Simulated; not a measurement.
# NaCl4, a composed functional: a self-consistent calculation at fixed positions

Program: an electronic-structure code (development build), plane waves with its own PAW datasets. The system is an isolated atom, molecule or cluster in a periodic box.

## Input

Lengths are in Å, energies in eV and positions fractional. Keys for the starting density, mixing and convergence are left out.

```yaml
crystal:
  lattice:
    - [12.967974, 0.0, 0.0]
    - [0.0, 12.967974, 0.0]
    - [0.0, 0.0, 12.967974]
  atoms:
    - { symbol: Na, position: [0.5, 0.5, 0.5] }
    - { symbol: Cl, position: [0.609345478, 0.609345478, 0.609345478] }
    - { symbol: Cl, position: [0.609345478, 0.390654522, 0.390654522] }
    - { symbol: Cl, position: [0.390654522, 0.609345478, 0.390654522] }
    - { symbol: Cl, position: [0.390654522, 0.390654522, 0.609345478] }
kpoints:
  mp_grid: { grid: [1, 1, 1], shift: [0.0, 0.0, 0.0] }
magnetization:
  spin_polarized: false
scf:
  occupations: { method: fermi_dirac }
  lower_state_search: "off"
hamiltonian:
  pseudopotentials: { kind: paw }
  xc: { exchange: r2scan, correlation: pbe }
basis:
  ecutwfc: 500
```

## Result

- Free energy: -5821.6038 eV per cell, -1164.3208 eV per atom (its zero depends on the PAW datasets)
- Energy extrapolated to zero smearing: -5821.2388 eV per cell
- Valence electrons: 37
- k-points at the start of the run: 1
- Spin: not polarised

Electrons near each atom are the smooth valence density's integral over a sphere (radii in Å: Na 1.40, Cl 1.28). The spheres may overlap, only waves up to 11 Å⁻¹ are summed, and the values aren't ionic charges.

| Atom | Electrons |
|---|---|
| Na 1 | 8.54 |
| Cl 2 | 5.97 |
| Cl 3 | 5.97 |
| Cl 4 | 5.97 |
| Cl 5 | 5.97 |

Long-wave Fourier components of the smooth valence density, as its integral over the cell times exp(-iG·r), in electrons:

| h k l | d, Å | Re | Im |
|---|---|---|---|
| 0 0 1 | 12.968 | -29.6 | 0.00 |
| 0 1 0 | 12.968 | -29.6 | 0.00 |
| 1 0 0 | 12.968 | -29.6 | 0.00 |
| 0 1 1 | 9.170 | 24.0 | 0.00 |
| 0 1 -1 | 9.170 | 24.0 | 0.00 |
| 1 0 1 | 9.170 | 24.0 | 0.00 |
| 1 0 -1 | 9.170 | 24.0 | 0.00 |
| 1 1 0 | 9.170 | 24.0 | 0.00 |
| 1 -1 0 | 9.170 | 24.0 | 0.00 |
| 1 1 1 | 7.487 | -19.8 | -6.43 |
| 1 1 -1 | 7.487 | -19.8 | 6.43 |
| 1 -1 1 | 7.487 | -19.8 | 6.43 |
| 1 -1 -1 | 7.487 | -19.8 | -6.43 |
| 0 0 2 | 6.484 | 12.8 | 0.00 |

This state isn't known to be the ground state.
